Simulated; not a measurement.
# HfBe2, ωPBEh: a self-consistent calculation at fixed positions

Program: an electronic-structure code (development build), plane waves with its own PAW datasets. The cell is a known structure type with other elements put in, then strained and with its atoms displaced. It was generated, and needn't be a real material.

## Input

Lengths are in Å, energies in eV and positions fractional. Keys for the starting density, mixing and convergence are left out.

```yaml
crystal:
  lattice:
    - [3.361918, 0.013362, 0.062437]
    - [-1.669387, 2.677418, 0.002625]
    - [0.069197, 0.043311, 3.584973]
  atoms:
    - { symbol: Hf, position: [0.022301, 0.020377, 0.054509] }
    - { symbol: Be, position: [0.214307, 0.628552, 0.503445] }
    - { symbol: Be, position: [0.705458, 0.358968, 0.445433] }
kpoints:
  mp_grid: { grid: [4, 4, 3], shift: [0, 0, 0] }
magnetization:
  spin_polarized: false
scf:
  occupations: { method: fermi_dirac, width: 0.0218 }
hamiltonian:
  pseudopotentials: { kind: paw }
  xc: wpbeh
basis:
  ecutwfc: 420
```

## Result

The hybrid ran on the mesh above. Its free energy and density were then corrected to a 6×7×5 mesh, by adding the change that a PBE run showed between the two meshes.

- Free energy: -15895.1129 eV per cell, -5298.3710 eV per atom (its zero depends on the PAW datasets)
- Valence electrons: 30
- k-points at the start of the run: 26
- Spin: not polarised

Electrons near each atom are the smooth valence density's integral over a sphere (radii in Å: Hf 1.40, Be 1.31). The spheres may overlap, only waves up to 11 Å⁻¹ are summed, and the values aren't ionic charges.

| Atom | Electrons |
|---|---|
| Hf 1 | 24.37 |
| Be 2 | 3.01 |
| Be 3 | 3.09 |

Long-wave Fourier components of the smooth valence density, as its integral over the cell times exp(-iG·r), in electrons:

| h k l | d, Å | Re | Im |
|---|---|---|---|
| 0 0 1 | 3.582 | 16.3 | -6.90 |
| 1 0 0 | 2.858 | 16.8 | -2.35 |
| 1 -1 0 | 2.838 | 15.8 | -0.42 |
| 0 1 0 | 2.683 | 15.2 | -2.08 |
| 1 0 1 | 2.285 | 12.4 | -6.45 |
| 1 -1 1 | 2.245 | 13.1 | -4.57 |
| 1 -1 -1 | 2.204 | 13.1 | 4.33 |
| 1 0 -1 | 2.186 | 13.0 | 2.70 |
| 0 1 1 | 2.173 | 12.0 | -5.89 |
| 0 1 -1 | 2.123 | 12.9 | 2.64 |
| 0 0 2 | 1.791 | 8.10 | -6.62 |
| 2 -1 0 | 1.680 | 9.31 | -1.54 |
| 1 1 0 | 1.584 | 8.21 | -2.36 |
| 1 -2 0 | 1.574 | 8.43 | 0.98 |

This state isn't known to be the ground state.
